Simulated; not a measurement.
# Ti4Si2O8, PBE +U: a self-consistent calculation at fixed positions

Program: an electronic-structure code (development build), plane waves with its own PAW datasets. The cell is a known structure type with other elements put in, at an estimated volume. It was generated, and needn't be a real material.

## Input

Lengths are in Å, energies in eV and positions fractional. Keys for the starting density, mixing and convergence are left out.

```yaml
crystal:
  lattice:
    - [0.0, 5.58109401, 0.0]
    - [5.58109401, 0.0, 0.0]
    - [2.7905475, 2.7905475, -4.6875]
  atoms:
    - { symbol: Ti, position: [0.875, 0.625, 0.75], spin: 1.0 }
    - { symbol: Ti, position: [0.375, 0.625, 0.25], spin: 1.0 }
    - { symbol: Ti, position: [0.375, 0.625, 0.75], spin: 1.0 }
    - { symbol: Ti, position: [0.375, 0.125, 0.25], spin: 1.0 }
    - { symbol: Si, position: [0.0, 0.0, 0.0] }
    - { symbol: Si, position: [0.75, 0.25, 0.5] }
    - { symbol: O, position: [0.6, 0.359, 0.282] }
    - { symbol: O, position: [0.109, 0.368, 0.782] }
    - { symbol: O, position: [0.118, 0.359, 0.282] }
    - { symbol: O, position: [0.109, 0.85, 0.782] }
    - { symbol: O, position: [0.15, 0.891, 0.218] }
    - { symbol: O, position: [0.641, 0.4, 0.718] }
    - { symbol: O, position: [0.632, 0.891, 0.218] }
    - { symbol: O, position: [0.641, 0.882, 0.718] }
kpoints:
  mp_grid: { grid: [4, 4, 4], shift: [0.0, 0.0, 0.0] }
magnetization:
  spin_polarized: true
scf:
  occupations: { method: gaussian, width: 0.1645 }
hamiltonian:
  pseudopotentials: { kind: paw }
  xc: pbe
  hubbard:
    projectors: all-electron-ortho-atomic
    sites: [{ species: Ti, l: d, u_eff: 4.09 }]
basis:
  ecutwfc: 420
```

## Result

- Free energy: -15808.4301 eV per cell, -1129.1736 eV per atom (its zero depends on the PAW datasets)
- Energy extrapolated to zero smearing: -15808.4301 eV per cell
- Valence electrons: 104
- k-points at the start of the run: 36 (the crystal's symmetry wasn't imposed)
- Spin: collinear
- Total spin moment of the cell: about 0.0 μB

Electrons near each atom are the smooth valence density's integral over a sphere (radii in Å: Ti 1.40, Si 1.40, O 0.95). The spheres may overlap, only waves up to 11 Å⁻¹ are summed, and the values aren't ionic charges. The spin moments are the program's own, from other spheres that don't overlap.

| Atom | Electrons | Spin moment, μB |
|---|---|---|
| Ti 1 | 11.90 | -1.15 |
| Ti 2 | 11.90 | 1.15 |
| Ti 3 | 11.89 | -1.13 |
| Ti 4 | 11.89 | 1.13 |
| Si 5 | 5.16 | 0.00 |
| Si 6 | 5.16 | 0.00 |
| O 7 | 5.88 | 0.00 |
| O 8 | 5.88 | 0.00 |
| O 9 | 5.88 | 0.00 |
| O 10 | 5.88 | 0.00 |
| O 11 | 5.88 | 0.00 |
| O 12 | 5.88 | 0.00 |
| O 13 | 5.88 | 0.00 |
| O 14 | 5.88 | 0.00 |

Long-wave Fourier components of the smooth valence density, as its integral over the cell times exp(-iG·r), in electrons:

| h k l | d, Å | Re | Im |
|---|---|---|---|
| 0 1 1 | 4.796 | -10.7 | -10.7 |
| 1 0 1 | 4.796 | -10.7 | 10.7 |
| 0 1 0 | 4.796 | -10.7 | 10.7 |
| 1 0 0 | 4.796 | -10.7 | -10.7 |
| 1 1 1 | 3.946 | 0.00 | -0.06 |
| 1 1 2 | 3.019 | 1.56 | 0.00 |
| 1 -1 1 | 3.019 | 1.58 | 0.00 |
| 1 -1 -1 | 3.019 | 1.55 | 0.00 |
| 1 1 0 | 3.019 | 1.56 | 0.00 |
| 0 2 1 | 2.791 | 1.39 | 0.00 |
| 2 0 1 | 2.791 | 1.39 | 0.00 |
| 0 1 2 | 2.727 | 14.5 | -14.5 |
| 1 0 2 | 2.727 | 14.5 | 14.5 |
| 0 1 -1 | 2.727 | 14.5 | 14.5 |

This state isn't known to be the ground state.
